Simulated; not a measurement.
# Bi6N6O4, a composed functional: a self-consistent calculation at fixed positions

Program: an electronic-structure code (development build), plane waves with its own PAW datasets. The cell is a known structure type with other elements put in, at an estimated volume. It was generated, and needn't be a real material.

## Input

Lengths are in Å, energies in eV and positions fractional. Keys for the starting density, mixing and convergence are left out.

```yaml
crystal:
  lattice:
    - [0.0, 3.642722, 0.0]
    - [3.642722, 0.0, 0.0]
    - [1.821361, 1.821361, -18.953915]
  atoms:
    - { symbol: Bi, position: [0.05699, 0.05699, 0.88602] }
    - { symbol: Bi, position: [0.94301, 0.94301, 0.11398] }
    - { symbol: Bi, position: [0.20865, 0.20865, 0.5827] }
    - { symbol: Bi, position: [0.79135, 0.79135, 0.4173] }
    - { symbol: Bi, position: [0.38245, 0.38245, 0.2351] }
    - { symbol: Bi, position: [0.61755, 0.61755, 0.7649] }
    - { symbol: "N", position: [0.14595, 0.14595, 0.7081] }
    - { symbol: "N", position: [0.85405, 0.85405, 0.2919] }
    - { symbol: "N", position: [0.287, 0.287, 0.426] }
    - { symbol: "N", position: [0.713, 0.713, 0.574] }
    - { symbol: "N", position: [0.47748, 0.47748, 0.04504] }
    - { symbol: "N", position: [0.52252, 0.52252, 0.95496] }
    - { symbol: O, position: [0.5852, 0.0852, 0.8296] }
    - { symbol: O, position: [0.0852, 0.5852, 0.8296] }
    - { symbol: O, position: [0.4148, 0.9148, 0.1704] }
    - { symbol: O, position: [0.9148, 0.4148, 0.1704] }
kpoints:
  mp_grid: { grid: [5, 5, 1], shift: [0.0, 0.0, 0.0] }
magnetization:
  spin_polarized: false
scf:
  occupations: { method: fermi_dirac, width: 0.0301 }
  lower_state_search: "off"
hamiltonian:
  pseudopotentials: { kind: paw }
  xc: { exchange: { b88: 0.17, rpbe: 0.83 }, correlation: pbe }
basis:
  ecutwfc: 420
```

## Result

- Free energy: -79070.6537 eV per cell, -4941.9159 eV per atom (its zero depends on the PAW datasets)
- Energy extrapolated to zero smearing: -79070.6317 eV per cell
- Valence electrons: 144
- k-points at the start of the run: 9
- Spin: not polarised

Electrons near each atom are the smooth valence density's integral over a sphere (radii in Å: Bi 1.40, N 1.02, O 0.95). The spheres may overlap, only waves up to 11 Å⁻¹ are summed, and the values aren't ionic charges.

| Atom | Electrons |
|---|---|
| Bi 1 | 13.02 |
| Bi 2 | 13.02 |
| Bi 3 | 12.57 |
| Bi 4 | 12.57 |
| Bi 5 | 12.82 |
| Bi 6 | 12.82 |
| N 7 | 4.49 |
| N 8 | 4.49 |
| N 9 | 4.48 |
| N 10 | 4.48 |
| N 11 | 4.43 |
| N 12 | 4.43 |
| O 13 | 5.87 |
| O 14 | 5.87 |
| O 15 | 5.87 |
| O 16 | 5.87 |

Long-wave Fourier components of the smooth valence density, as its integral over the cell times exp(-iG·r), in electrons:

| h k l | d, Å | Re | Im |
|---|---|---|---|
| 0 0 1 | 18.954 | 8.87 | 0.00 |
| 0 0 2 | 9.477 | -16.4 | 0.00 |
| 0 0 3 | 6.318 | -32.1 | 0.00 |
| 0 0 4 | 4.739 | -14.8 | 0.00 |
| 0 0 5 | 3.791 | 18.3 | 0.00 |
| 0 1 0 | 3.626 | 3.97 | 0.00 |
| 0 1 1 | 3.626 | 3.98 | 0.00 |
| 1 0 0 | 3.626 | 3.97 | 0.00 |
| 1 0 1 | 3.626 | 3.98 | 0.00 |
| 0 1 2 | 3.500 | -1.99 | 0.00 |
| 0 1 -1 | 3.500 | -1.99 | 0.00 |
| 1 0 2 | 3.500 | -1.99 | 0.00 |
| 1 0 -1 | 3.500 | -1.99 | 0.00 |
| 0 1 3 | 3.283 | 14.4 | 0.00 |

This state isn't known to be the ground state.
